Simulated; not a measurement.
# F8Ba2Cu2, a composed functional: a self-consistent calculation at fixed positions

Program: an electronic-structure code (development build), plane waves with its own PAW datasets. The cell is strained, with displaced atoms. It was generated, and needn't be a real material.

## Input

Lengths are in Å, energies in eV and positions fractional. Keys for the starting density, mixing and convergence are left out.

```yaml
crystal:
  lattice:
    - [4.441032, -0.015578, 0.026634]
    - [2.24483, -7.040561, -0.032838]
    - [-0.03303, -0.036674, -5.438954]
  atoms:
    - { symbol: F, position: [0.912055, 0.145474, 0.971101] }
    - { symbol: F, position: [0.060836, 0.857715, 0.448825] }
    - { symbol: F, position: [0.474713, 0.040841, 0.649353] }
    - { symbol: F, position: [0.504813, 0.95766, 0.14572] }
    - { symbol: F, position: [0.315021, 0.392099, 0.761563] }
    - { symbol: F, position: [0.706752, 0.59471, 0.257948] }
    - { symbol: F, position: [0.324862, 0.338992, 0.23053] }
    - { symbol: F, position: [0.64679, 0.65883, 0.727447] }
    - { symbol: Ba, position: [0.145145, 0.746121, 0.989063] }
    - { symbol: Ba, position: [0.869193, 0.266205, 0.502225] }
    - { symbol: Cu, position: [0.442245, 0.189594, 0.970605] }
    - { symbol: Cu, position: [0.625157, 0.805624, 0.458765] }
kpoints:
  mp_grid: { grid: [4, 3, 4], shift: [0.5, 0.0, 0.0] }
magnetization:
  spin_polarized: false
scf:
  occupations: { method: fermi_dirac }
  lower_state_search: "off"
hamiltonian:
  pseudopotentials: { kind: paw }
  xc: { exchange: pbe, correlation: lda }
basis:
  ecutwfc: 420
```

## Result

- Free energy: -31893.0974 eV per cell, -2657.7581 eV per atom (its zero depends on the PAW datasets)
- Energy extrapolated to zero smearing: -31893.0100 eV per cell
- Valence electrons: 114
- k-points at the start of the run: 24
- Spin: not polarised

Electrons near each atom are the smooth valence density's integral over a sphere (radii in Å: F 0.96, Ba 1.40, Cu 1.40). The spheres may overlap, only waves up to 11 Å⁻¹ are summed, and the values aren't ionic charges.

| Atom | Electrons |
|---|---|
| F 1 | 6.74 |
| F 2 | 6.73 |
| F 3 | 6.74 |
| F 4 | 6.76 |
| F 5 | 6.76 |
| F 6 | 6.75 |
| F 7 | 6.77 |
| F 8 | 6.77 |
| Ba 9 | 7.35 |
| Ba 10 | 7.35 |
| Cu 11 | 19.53 |
| Cu 12 | 19.28 |

Long-wave Fourier components of the smooth valence density, as the integral over the cell of the density times exp(-iG·r), in electrons:

| h k l | d, Å | Re | Im |
|---|---|---|---|
| 0 1 0 | 7.032 | 15.0 | -0.30 |
| 0 0 1 | 5.438 | 0.62 | -1.52 |
| 0 1 1 | 4.330 | 9.47 | -28.5 |
| 0 1 -1 | 4.274 | -7.29 | -27.4 |
| 1 1 0 | 4.243 | -27.7 | 4.00 |
| 1 0 0 | 4.226 | -31.5 | 5.23 |
| 0 2 0 | 3.516 | -25.8 | 0.37 |
| 1 0 -1 | 3.362 | -8.86 | -16.0 |
| 1 1 -1 | 3.358 | 8.88 | 16.6 |
| 1 1 1 | 3.333 | -0.72 | 21.2 |
| 1 0 1 | 3.312 | 0.59 | -20.0 |
| 1 2 0 | 3.235 | 14.8 | -0.01 |
| 1 -1 0 | 3.213 | 12.2 | -1.87 |
| 0 2 1 | 2.971 | 10.9 | -24.5 |

This state isn't known to be the ground state.
